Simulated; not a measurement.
# S4Tl2Ni4, r2SCAN: a self-consistent calculation at fixed positions

Program: an electronic-structure code (development build), plane waves with its own PAW datasets. The cell is a known structure type with other elements put in, at an estimated volume. It was generated, and needn't be a real material.

## Input

Lengths are in Å, energies in eV and positions fractional. Keys for the starting density, mixing and convergence are left out.

```yaml
crystal:
  lattice:
    - [0.0, 3.69679098, 0.0]
    - [7.39358196, 0.0, 0.0]
    - [1.848395, 1.848395, -6.40144605]
  atoms:
    - { symbol: S, position: [0.3474, 0.1737, 0.3052] }
    - { symbol: S, position: [0.3474, 0.6737, 0.3052] }
    - { symbol: S, position: [0.6526, 0.3263, 0.6948] }
    - { symbol: S, position: [0.6526, 0.8263, 0.6948] }
    - { symbol: Tl, position: [0.0, 0.0, 0.0] }
    - { symbol: Tl, position: [0.0, 0.5, 0.0] }
    - { symbol: Ni, position: [0.75, 0.125, 0.5] }
    - { symbol: Ni, position: [0.75, 0.625, 0.5] }
    - { symbol: Ni, position: [0.25, 0.375, 0.5] }
    - { symbol: Ni, position: [0.25, 0.875, 0.5] }
kpoints:
  mp_grid: { grid: [5, 3, 3], shift: [0.0, 0.0, 0.5] }
magnetization:
  spin_polarized: true
scf:
  occupations: { method: fermi_dirac }
hamiltonian:
  pseudopotentials: { kind: paw }
  xc: r2scan
basis:
  ecutwfc: 500
```

## Result

- Free energy: -49925.5806 eV per cell, -4992.5581 eV per atom (its zero depends on the PAW datasets)
- Energy extrapolated to zero smearing: -49925.4351 eV per cell
- Valence electrons: 122
- k-points at the start of the run: 23
- Spin: collinear, with every site's spin moment under 0.01 μB

Electrons near each atom are the smooth valence density's integral over a sphere (radii in Å: S 1.32, Tl 1.40, Ni 1.38). The spheres may overlap, only waves up to 11 Å⁻¹ are summed, and the values aren't ionic charges.

| Atom | Electrons |
|---|---|
| S 1 | 5.59 |
| S 2 | 5.59 |
| S 3 | 5.59 |
| S 4 | 5.59 |
| Tl 5 | 11.20 |
| Tl 6 | 11.20 |
| Ni 7 | 18.16 |
| Ni 8 | 18.16 |
| Ni 9 | 18.16 |
| Ni 10 | 18.16 |

Long-wave Fourier components of the smooth valence density, as its integral over the cell times exp(-iG·r), in electrons:

| h k l | d, Å | Re | Im |
|---|---|---|---|
| 0 0 1 | 6.401 | -51.8 | 0.00 |
| 0 2 0 | 3.552 | 8.50 | 0.00 |
| 1 0 0 | 3.552 | 8.50 | 0.00 |
| 1 0 1 | 3.552 | 8.50 | 0.00 |
| 0 2 1 | 3.552 | 8.50 | 0.00 |
| 0 0 2 | 3.201 | 61.9 | 0.00 |
| 0 2 -1 | 2.794 | 21.5 | 0.00 |
| 1 0 2 | 2.794 | 21.5 | 0.00 |
| 1 0 -1 | 2.794 | 21.5 | 0.00 |
| 0 2 2 | 2.794 | 21.5 | 0.00 |
| 1 2 1 | 2.614 | -31.0 | 0.00 |
| 1 -2 0 | 2.614 | -31.0 | 0.00 |
| 1 2 0 | 2.420 | 56.9 | 0.00 |
| 1 -2 1 | 2.420 | 56.9 | 0.00 |

This state isn't known to be the ground state.
